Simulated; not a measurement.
# Rh8Y4, r2SCAN: a self-consistent calculation at fixed positions

Program: an electronic-structure code (development build), plane waves with its own PAW datasets. The cell matches entry 1523667 of the Crystallography Open Database, at 1.034 times its volume per atom.

## Input

Lengths are in Å, energies in eV and positions fractional. Keys for the starting density, mixing and convergence are left out.

```yaml
crystal:
  lattice:
    - [0.0, 7.58145821, 7.58145821]
    - [3.79072911, 0.0, 3.79072911]
    - [3.79072911, 3.79072911, 0.0]
  atoms:
    - { symbol: Rh, position: [0.3125, 0.625, 0.625] }
    - { symbol: Rh, position: [0.8125, 0.625, 0.625] }
    - { symbol: Rh, position: [0.0625, 0.625, 0.625] }
    - { symbol: Rh, position: [0.5625, 0.625, 0.625] }
    - { symbol: Rh, position: [0.3125, 0.625, 0.125] }
    - { symbol: Rh, position: [0.8125, 0.625, 0.125] }
    - { symbol: Rh, position: [0.3125, 0.125, 0.625] }
    - { symbol: Rh, position: [0.8125, 0.125, 0.625] }
    - { symbol: "Y", position: [0.0, 0.0, 0.0] }
    - { symbol: "Y", position: [0.5, 0.0, 0.0] }
    - { symbol: "Y", position: [0.125, 0.25, 0.25] }
    - { symbol: "Y", position: [0.625, 0.25, 0.25] }
kpoints:
  mp_grid: { grid: [2, 4, 4], shift: [0.0, 0.0, 0.0] }
magnetization:
  spin_polarized: true
scf:
  occupations: { method: cold, width: 0.1772 }
hamiltonian:
  pseudopotentials: { kind: paw }
  xc: r2scan
basis:
  ecutwfc: 500
```

## Result

- Free energy: -66770.0548 eV per cell, -5564.1712 eV per atom (its zero depends on the PAW datasets)
- Energy extrapolated to zero smearing: -66770.0693 eV per cell
- Valence electrons: 180
- k-points at the start of the run: 20 (the crystal's symmetry wasn't imposed)
- Spin: collinear, with every site's spin moment under 0.01 μB

Electrons near each atom are the smooth valence density's integral over a sphere (radii in Å: Rh 1.40, Y 1.40). The spheres may overlap, only waves up to 11 Å⁻¹ are summed, and the values aren't ionic charges.

| Atom | Electrons |
|---|---|
| Rh 1 | 16.36 |
| Rh 2 | 16.36 |
| Rh 3 | 16.36 |
| Rh 4 | 16.36 |
| Rh 5 | 16.36 |
| Rh 6 | 16.36 |
| Rh 7 | 16.36 |
| Rh 8 | 16.36 |
| Y 9 | 8.89 |
| Y 10 | 8.89 |
| Y 11 | 8.89 |
| Y 12 | 8.89 |

Long-wave Fourier components of the smooth valence density, as its integral over the cell times exp(-iG·r), in electrons:

| h k l | d, Å | Re | Im |
|---|---|---|---|
| 0 0 1 | 4.377 | -23.6 | 23.6 |
| 0 1 0 | 4.377 | -23.6 | 23.6 |
| 2 1 1 | 4.377 | -23.6 | -23.6 |
| 2 0 0 | 4.377 | -23.6 | 23.6 |
| 0 1 -1 | 2.680 | 17.9 | 0.00 |
| 2 1 2 | 2.680 | 17.9 | 0.00 |
| 2 2 1 | 2.680 | 17.9 | 0.00 |
| 2 0 -1 | 2.680 | 17.9 | 0.00 |
| 2 -1 0 | 2.680 | 17.9 | 0.00 |
| 4 1 1 | 2.680 | 17.9 | 0.00 |
| 2 2 2 | 2.286 | 30.0 | -30.0 |
| 0 2 1 | 2.286 | 30.0 | 30.0 |
| 0 1 2 | 2.286 | 30.0 | 30.0 |
| 2 0 2 | 2.286 | 30.0 | 30.0 |

This state isn't known to be the ground state.
